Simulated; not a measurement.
# Ca2Ti2N2, HSE06: a self-consistent calculation at fixed positions

Program: an electronic-structure code (development build), plane waves with its own PAW datasets. The cell is a known structure type with other elements put in, at an estimated volume. It was generated, and needn't be a real material.

## Input

Lengths are in Å, energies in eV and positions fractional. Keys for the starting density, mixing and convergence are left out.

```yaml
crystal:
  lattice:
    - [3.654892, 0.0, 0.0]
    - [0.0, 3.654892, 0.0]
    - [0.0, 0.0, 7.154439]
  atoms:
    - { symbol: Ca, position: [0.0, 0.0, 0.25] }
    - { symbol: Ca, position: [0.0, 0.0, 0.75] }
    - { symbol: Ti, position: [0.5, 0.5, 0.0], spin: 1.0 }
    - { symbol: Ti, position: [0.5, 0.5, 0.5], spin: -1.0 }
    - { symbol: "N", position: [0.0, 0.5, 0.0] }
    - { symbol: "N", position: [0.5, 0.0, 0.5] }
kpoints:
  mp_grid: { grid: [5, 5, 3], shift: [0, 0, 0] }
magnetization:
  spin_polarized: true
scf:
  occupations: { method: fermi_dirac }
hamiltonian:
  pseudopotentials: { kind: paw }
  xc: hse06
basis:
  ecutwfc: 420
```

## Result

- Free energy: -9404.0571 eV per cell, -1567.3428 eV per atom (its zero depends on the PAW datasets)
- Energy extrapolated to zero smearing: -9404.0402 eV per cell
- Valence electrons: 54
- k-points at the start of the run: 18
- Spin: collinear
- Total spin moment of the cell: about 0.0 μB

Electrons near each atom are the smooth valence density's integral over a sphere (radii in Å: Ca 1.40, Ti 1.40, N 1.02). The spheres may overlap, only waves up to 11 Å⁻¹ are summed, and the values aren't ionic charges. The spin moments are the program's own, from other spheres that don't overlap.

| Atom | Electrons | Spin moment, μB |
|---|---|---|
| Ca 1 | 8.60 | 0.00 |
| Ca 2 | 8.60 | 0.00 |
| Ti 3 | 11.76 | 0.53 |
| Ti 4 | 11.76 | -0.53 |
| N 5 | 5.13 | -0.05 |
| N 6 | 5.13 | 0.05 |

Long-wave Fourier components of the smooth valence density, as its integral over the cell times exp(-iG·r), in electrons:

| h k l | d, Å | Re | Im |
|---|---|---|---|
| 0 1 0 | 3.655 | -3.66 | 0.00 |
| 1 0 0 | 3.655 | -3.66 | 0.00 |
| 0 0 2 | 3.577 | 11.5 | 0.00 |
| 0 1 1 | 3.255 | -7.49 | 0.00 |
| 0 1 -1 | 3.255 | -7.49 | 0.00 |
| 1 0 1 | 3.255 | 7.49 | 0.00 |
| 1 0 -1 | 3.255 | 7.49 | 0.00 |
| 1 1 0 | 2.584 | 16.5 | 0.00 |
| 1 -1 0 | 2.584 | 16.5 | 0.00 |
| 0 1 2 | 2.557 | -22.4 | 0.00 |
| 0 1 -2 | 2.557 | -22.4 | 0.00 |
| 1 0 2 | 2.557 | -22.4 | 0.00 |
| 1 0 -2 | 2.557 | -22.4 | 0.00 |
| 1 1 2 | 2.095 | -2.00 | 0.00 |

This state isn't known to be the ground state. A hybrid can settle in a wrong state on a partly filled d or f shell, so these values are doubtful.
